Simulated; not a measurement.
# Zn2P2Ca, r2SCAN: a self-consistent calculation at fixed positions

Program: an electronic-structure code (development build), plane waves with its own PAW datasets. The cell is strained, with displaced atoms. It was generated, and needn't be a real material.

## Input

Lengths are in Å, energies in eV and positions fractional. Keys for the starting density, mixing and convergence are left out.

```yaml
crystal:
  lattice:
    - [2.050289, 3.3988, -0.004128]
    - [-2.033442, 3.389073, -0.090122]
    - [0.145581, -0.092121, 6.981249]
  atoms:
    - { symbol: Zn, position: [0.344106, 0.309983, 0.627824] }
    - { symbol: Zn, position: [0.655398, 0.600815, 0.397971] }
    - { symbol: P, position: [0.336488, 0.335994, 0.297423] }
    - { symbol: P, position: [0.612487, 0.727534, 0.739533] }
    - { symbol: Ca, position: [0.860106, 0.168277, 0.018621] }
kpoints:
  mp_grid: { grid: [5, 5, 3], shift: [0.0, 0.0, 0.0] }
magnetization:
  spin_polarized: false
scf:
  occupations: { method: gaussian, width: 0.0255 }
  lower_state_search: "off"
hamiltonian:
  pseudopotentials: { kind: paw }
  xc: r2scan
basis:
  ecutwfc: 500
```

## Result

- Free energy: -9994.3240 eV per cell, -1998.8648 eV per atom (its zero depends on the PAW datasets)
- Energy extrapolated to zero smearing: -9994.3240 eV per cell
- Valence electrons: 44
- k-points at the start of the run: 38
- Spin: not polarised

Electrons near each atom are the smooth valence density's integral over a sphere (radii in Å: Zn 1.40, P 1.39, Ca 1.40). The spheres may overlap, only waves up to 11 Å⁻¹ are summed, and the values aren't ionic charges.

| Atom | Electrons |
|---|---|
| Zn 1 | 11.58 |
| Zn 2 | 11.65 |
| P 3 | 4.91 |
| P 4 | 4.75 |
| Ca 5 | 8.45 |

Long-wave Fourier components of the smooth valence density, as its integral over the cell times exp(-iG·r), in electrons:

| h k l | d, Å | Re | Im |
|---|---|---|---|
| 0 0 1 | 6.975 | -9.47 | 0.53 |
| 1 0 0 | 3.506 | -9.38 | 4.33 |
| 0 1 0 | 3.489 | -9.19 | -8.22 |
| 0 0 2 | 3.487 | 3.78 | -0.76 |
| 1 1 0 | 3.393 | -1.72 | -2.54 |
| 0 1 -1 | 3.184 | 6.55 | -5.50 |
| 1 0 1 | 3.161 | 18.3 | 2.66 |
| 1 0 -1 | 3.105 | 4.20 | 5.57 |
| 1 1 -1 | 3.084 | 16.5 | 4.65 |
| 0 1 1 | 3.059 | 15.3 | -0.91 |
| 1 1 1 | 3.019 | 2.36 | -3.54 |
| 0 1 -2 | 2.530 | 13.0 | 1.17 |
| 1 0 2 | 2.500 | -7.63 | 4.89 |
| 1 1 -2 | 2.466 | -7.06 | -5.81 |

This state isn't known to be the ground state.
